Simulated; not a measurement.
# Hg8O4Cl4, r2SCAN: a self-consistent calculation at fixed positions

Program: an electronic-structure code (development build), plane waves with its own PAW datasets. The cell matches entry 9012342 of the Crystallography Open Database, at 0.995 times its volume per atom.

## Input

Lengths are in Å, energies in eV and positions fractional. Keys for the starting density, mixing and convergence are left out.

```yaml
crystal:
  lattice:
    - [5.96643252, 2.94702732, 0.0]
    - [5.96643252, -2.94702732, 0.0]
    - [2.53971461, 0.0, -9.10238107]
  atoms:
    - { symbol: Hg, position: [0.5, 0.0, 0.0] }
    - { symbol: Hg, position: [0.0, 0.5, 0.5] }
    - { symbol: Hg, position: [0.5908, 0.4092, 0.75] }
    - { symbol: Hg, position: [0.4092, 0.5908, 0.25] }
    - { symbol: Hg, position: [0.1455, 0.7569, 0.8964] }
    - { symbol: Hg, position: [0.2431, 0.8545, 0.6036] }
    - { symbol: Hg, position: [0.8545, 0.2431, 0.1036] }
    - { symbol: Hg, position: [0.7569, 0.1455, 0.3964] }
    - { symbol: O, position: [0.255, 0.9036, 0.0609] }
    - { symbol: O, position: [0.0964, 0.745, 0.4391] }
    - { symbol: O, position: [0.745, 0.0964, 0.9391] }
    - { symbol: O, position: [0.9036, 0.255, 0.5609] }
    - { symbol: Cl, position: [0.4875, 0.9009, 0.3553] }
    - { symbol: Cl, position: [0.0991, 0.5125, 0.1447] }
    - { symbol: Cl, position: [0.5125, 0.0991, 0.6447] }
    - { symbol: Cl, position: [0.9009, 0.4875, 0.8553] }
kpoints:
  mp_grid: { grid: [4, 4, 2], shift: [0.5, 0.5, 0.0] }
magnetization:
  spin_polarized: false
scf:
  occupations: { method: fermi_dirac }
  lower_state_search: "off"
hamiltonian:
  pseudopotentials: { kind: paw }
  xc: r2scan
basis:
  ecutwfc: 500
```

## Result

- Free energy: -117229.3172 eV per cell, -7326.8323 eV per atom (its zero depends on the PAW datasets)
- Energy extrapolated to zero smearing: -117229.3172 eV per cell
- Valence electrons: 212
- k-points at the start of the run: 12
- Spin: not polarised

Electrons near each atom are the smooth valence density's integral over a sphere (radii in Å: Hg 1.40, O 0.95, Cl 1.28). The spheres may overlap, only waves up to 11 Å⁻¹ are summed, and the values aren't ionic charges.

| Atom | Electrons |
|---|---|
| Hg 1 | 18.71 |
| Hg 2 | 18.71 |
| Hg 3 | 18.60 |
| Hg 4 | 18.60 |
| Hg 5 | 18.57 |
| Hg 6 | 18.57 |
| Hg 7 | 18.57 |
| Hg 8 | 18.57 |
| O 9 | 5.64 |
| O 10 | 5.64 |
| O 11 | 5.64 |
| O 12 | 5.64 |
| Cl 13 | 6.21 |
| Cl 14 | 6.21 |
| Cl 15 | 6.21 |
| Cl 16 | 6.21 |

Long-wave Fourier components of the smooth valence density, as its integral over the cell times exp(-iG·r), in electrons:

| h k l | d, Å | Re | Im |
|---|---|---|---|
| 1 1 0 | 5.747 | 50.8 | 0.00 |
| 0 1 0 | 5.245 | 0.14 | 0.00 |
| 1 0 0 | 5.245 | 0.14 | 0.00 |
| 0 1 1 | 4.806 | 8.39 | 0.00 |
| 1 0 1 | 4.806 | -8.39 | 0.00 |
| 0 0 2 | 4.551 | 26.8 | 0.00 |
| 0 1 -1 | 4.321 | 20.0 | 0.00 |
| 1 0 -1 | 4.321 | -20.0 | 0.00 |
| 1 1 2 | 4.152 | -70.0 | 0.00 |
| 0 1 2 | 3.667 | 22.1 | 0.00 |
| 1 0 2 | 3.667 | 22.1 | 0.00 |
| 1 2 1 | 3.269 | -52.3 | 0.00 |
| 2 1 1 | 3.269 | 52.3 | 0.00 |
| 0 1 -2 | 3.246 | 44.5 | 0.00 |

This state isn't known to be the ground state.
